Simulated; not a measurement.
# SnH6K2O6, PBE: a self-consistent calculation at fixed positions

Program: an electronic-structure code (development build), plane waves with its own PAW datasets. The cell is strained, with displaced atoms. It was generated, and needn't be a real material.

## Input

Lengths are in Å, energies in eV and positions fractional. Keys for the starting density, mixing and convergence are left out.

```yaml
crystal:
  lattice:
    - [3.233293, 1.833216, 4.37043]
    - [-3.298868, 1.889622, 4.395706]
    - [0.016062, -3.734096, 4.38804]
  atoms:
    - { symbol: Sn, position: [0.003653, 0.998399, 0.00035] }
    - { symbol: H, position: [0.235346, 0.355397, 0.800097] }
    - { symbol: H, position: [0.80037, 0.236282, 0.361524] }
    - { symbol: H, position: [0.357701, 0.801782, 0.236957] }
    - { symbol: H, position: [0.754376, 0.644314, 0.209218] }
    - { symbol: H, position: [0.205715, 0.764579, 0.639418] }
    - { symbol: H, position: [0.644667, 0.197245, 0.760669] }
    - { symbol: K, position: [0.293953, 0.284047, 0.288558] }
    - { symbol: K, position: [0.715748, 0.714651, 0.713808] }
    - { symbol: O, position: [0.294128, 0.178102, 0.79765] }
    - { symbol: O, position: [0.796566, 0.30492, 0.170884] }
    - { symbol: O, position: [0.182474, 0.798445, 0.294142] }
    - { symbol: O, position: [0.700137, 0.823563, 0.203386] }
    - { symbol: O, position: [0.201818, 0.700074, 0.821883] }
    - { symbol: O, position: [0.825822, 0.20001, 0.70081] }
kpoints:
  mp_grid: { grid: [4, 4, 4], shift: [0.0, 0.5, 0.0] }
magnetization:
  spin_polarized: false
scf:
  occupations: { method: fermi_dirac }
  lower_state_search: "off"
hamiltonian:
  pseudopotentials: { kind: paw }
  xc: pbe
basis:
  ecutwfc: 420
```

## Result

- Free energy: -12604.6233 eV per cell, -840.3082 eV per atom (its zero depends on the PAW datasets)
- Energy extrapolated to zero smearing: -12604.6233 eV per cell
- Valence electrons: 74
- k-points at the start of the run: 32
- Spin: not polarised

Electrons near each atom are the smooth valence density's integral over a sphere (radii in Å: Sn 1.40, H 0.66, K 1.40, O 0.95). The spheres may overlap, only waves up to 11 Å⁻¹ are summed, and the values aren't ionic charges.

| Atom | Electrons |
|---|---|
| Sn 1 | 12.68 |
| H 2 | 1.06 |
| H 3 | 0.92 |
| H 4 | 1.14 |
| H 5 | 1.06 |
| H 6 | 1.05 |
| H 7 | 1.06 |
| K 8 | 7.85 |
| K 9 | 7.85 |
| O 10 | 5.88 |
| O 11 | 5.80 |
| O 12 | 5.89 |
| O 13 | 5.86 |
| O 14 | 5.85 |
| O 15 | 5.85 |

Long-wave Fourier components of the smooth valence density, as its integral over the cell times exp(-iG·r), in electrons:

| h k l | d, Å | Re | Im |
|---|---|---|---|
| 0 1 0 | 5.229 | 12.5 | 0.15 |
| 0 0 1 | 5.152 | 12.5 | 0.05 |
| 1 0 0 | 5.138 | 12.1 | -0.31 |
| 1 1 1 | 4.385 | 10.8 | -0.44 |
| 1 0 1 | 4.288 | 8.36 | 0.71 |
| 0 1 1 | 4.279 | 8.19 | 0.13 |
| 1 1 0 | 4.258 | 8.13 | -0.34 |
| 1 -1 0 | 3.266 | 8.74 | -0.43 |
| 0 1 -1 | 3.264 | 8.32 | 0.08 |
| 1 0 -1 | 3.215 | 8.76 | -0.86 |
| 1 2 1 | 2.853 | 4.79 | -0.22 |
| 1 1 2 | 2.837 | 4.73 | -0.71 |
| 2 1 1 | 2.826 | 4.33 | -0.51 |
| 1 -1 1 | 2.775 | 5.21 | -0.15 |

This state isn't known to be the ground state.
